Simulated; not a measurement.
# Pt4Eu2, PBE +U: a self-consistent calculation at fixed positions

Program: an electronic-structure code (development build), plane waves with its own PAW datasets. The cell matches entry 1524328 of the Crystallography Open Database, at 1.029 times its volume per atom.

## Input

Lengths are in Å, energies in eV and positions fractional. Keys for the starting density, mixing and convergence are left out.

```yaml
crystal:
  lattice:
    - [0.0, 3.85709067, 3.85709067]
    - [3.85709067, 0.0, 3.85709067]
    - [3.85709067, 3.85709067, 0.0]
  atoms:
    - { symbol: Pt, position: [0.625, 0.625, 0.625] }
    - { symbol: Pt, position: [0.125, 0.625, 0.625] }
    - { symbol: Pt, position: [0.625, 0.625, 0.125] }
    - { symbol: Pt, position: [0.625, 0.125, 0.625] }
    - { symbol: Eu, position: [0.0, 0.0, 0.0] }
    - { symbol: Eu, position: [0.25, 0.25, 0.25] }
kpoints:
  mp_grid: { grid: [4, 4, 4], shift: [0.0, 0.0, 0.0] }
magnetization:
  spin_polarized: true
scf:
  occupations: { method: fermi_dirac }
hamiltonian:
  pseudopotentials: { kind: paw }
  xc: pbe
  hubbard:
    projectors: all-electron-ortho-atomic
    sites: [{ species: Eu, l: f, u_eff: 5.42 }]
basis:
  ecutwfc: 420
```

## Result

- Free energy: -67629.9992 eV per cell, -11271.6665 eV per atom (its zero depends on the PAW datasets)
- Energy extrapolated to zero smearing: -67629.9609 eV per cell
- Valence electrons: 106
- k-points at the start of the run: 8
- Spin: collinear
- Total spin moment of the cell: about 14.1 μB

Electrons near each atom are the smooth valence density's integral over a sphere (radii in Å: Pt 1.40, Eu 1.40). The spheres may overlap, only waves up to 11 Å⁻¹ are summed, and the values aren't ionic charges. The spin moments are the program's own, from other spheres that don't overlap.

| Atom | Electrons | Spin moment, μB |
|---|---|---|
| Pt 1 | 17.09 | -0.04 |
| Pt 2 | 17.09 | -0.04 |
| Pt 3 | 17.09 | -0.04 |
| Pt 4 | 17.09 | -0.04 |
| Eu 5 | 14.98 | 6.93 |
| Eu 6 | 14.98 | 6.93 |

Long-wave Fourier components of the smooth valence density, as its integral over the cell times exp(-iG·r), in electrons:

| h k l | d, Å | Re | Im |
|---|---|---|---|
| 0 0 1 | 4.454 | -7.27 | 7.27 |
| 0 1 0 | 4.454 | -7.27 | 7.27 |
| 1 0 0 | 4.454 | -7.27 | 7.27 |
| 1 1 1 | 4.454 | -7.27 | -7.27 |
| 0 1 -1 | 2.727 | 17.8 | 0.00 |
| 1 0 -1 | 2.727 | 17.8 | 0.00 |
| 1 1 2 | 2.727 | 17.8 | 0.00 |
| 1 2 1 | 2.727 | 17.8 | 0.00 |
| 1 -1 0 | 2.727 | 17.8 | 0.00 |
| 2 1 1 | 2.727 | 17.8 | 0.00 |
| 0 1 2 | 2.326 | 19.0 | 19.0 |
| 0 2 1 | 2.326 | 19.0 | 19.0 |
| 1 0 2 | 2.326 | 19.0 | 19.0 |
| 1 1 -1 | 2.326 | 19.0 | -19.0 |

This state isn't known to be the ground state.
